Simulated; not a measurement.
# S2CuSc, r2SCAN0: a self-consistent calculation at fixed positions

Program: an electronic-structure code (development build), plane waves with its own PAW datasets. The cell matches entry 1527295 of the Crystallography Open Database, at 1.020 times its volume per atom.

## Input

Lengths are in Å, energies in eV and positions fractional. Keys for the starting density, mixing and convergence are left out.

```yaml
crystal:
  lattice:
    - [1.879264, 3.254978, 0.0]
    - [-1.879264, 3.254978, 0.0]
    - [0.0, 0.0, 6.139208]
  atoms:
    - { symbol: S, position: [0.3333, 0.3334, 0.776] }
    - { symbol: S, position: [0.6667, 0.6666, 0.2542] }
    - { symbol: Cu, position: [0.3333, 0.3334, 0.4126] }
    - { symbol: Sc, position: [0.0, 0.0, 0.0] }
kpoints:
  mp_grid: { grid: [3, 3, 2], shift: [0, 0, 0] }
magnetization:
  spin_polarized: false
scf:
  occupations: { method: fermi_dirac, width: 0.0154 }
hamiltonian:
  pseudopotentials: { kind: paw }
  xc: r2scan0
basis:
  ecutwfc: 500
```

## Result

The hybrid ran on the mesh above. Its free energy and density were then corrected to a 6×6×3 mesh, by adding the change that an r2SCAN run showed between the two meshes.

- Free energy: -10586.4324 eV per cell, -2646.6081 eV per atom (its zero depends on the PAW datasets)
- Valence electrons: 42
- k-points at the start of the run: 8
- Spin: not polarised

Electrons near each atom are the smooth valence density's integral over a sphere (radii in Å: S 1.32, Cu 1.40, Sc 1.40). The spheres may overlap, only waves up to 11 Å⁻¹ are summed, and the values aren't ionic charges.

| Atom | Electrons |
|---|---|
| S 1 | 5.51 |
| S 2 | 5.53 |
| Cu 3 | 18.71 |
| Sc 4 | 9.40 |

Long-wave Fourier components of the smooth valence density, as its integral over the cell times exp(-iG·r), in electrons:

| h k l | d, Å | Re | Im |
|---|---|---|---|
| 0 0 1 | 6.139 | -5.20 | -9.21 |
| 0 1 0 | 3.255 | -4.03 | -13.1 |
| 1 0 0 | 3.255 | -4.01 | -13.1 |
| 1 1 0 | 3.255 | -4.01 | 13.1 |
| 0 0 2 | 3.070 | 7.70 | 14.2 |
| 0 1 1 | 2.876 | 9.63 | 14.0 |
| 0 1 -1 | 2.876 | 14.2 | 6.42 |
| 1 0 1 | 2.876 | 9.63 | 14.0 |
| 1 0 -1 | 2.876 | 14.1 | 6.43 |
| 1 1 1 | 2.876 | 14.1 | -6.43 |
| 1 1 -1 | 2.876 | 9.63 | -14.0 |
| 0 1 2 | 2.233 | 13.1 | -10.8 |
| 0 1 -2 | 2.233 | -6.99 | 0.81 |
| 1 0 2 | 2.233 | 13.1 | -10.8 |

This state isn't known to be the ground state.
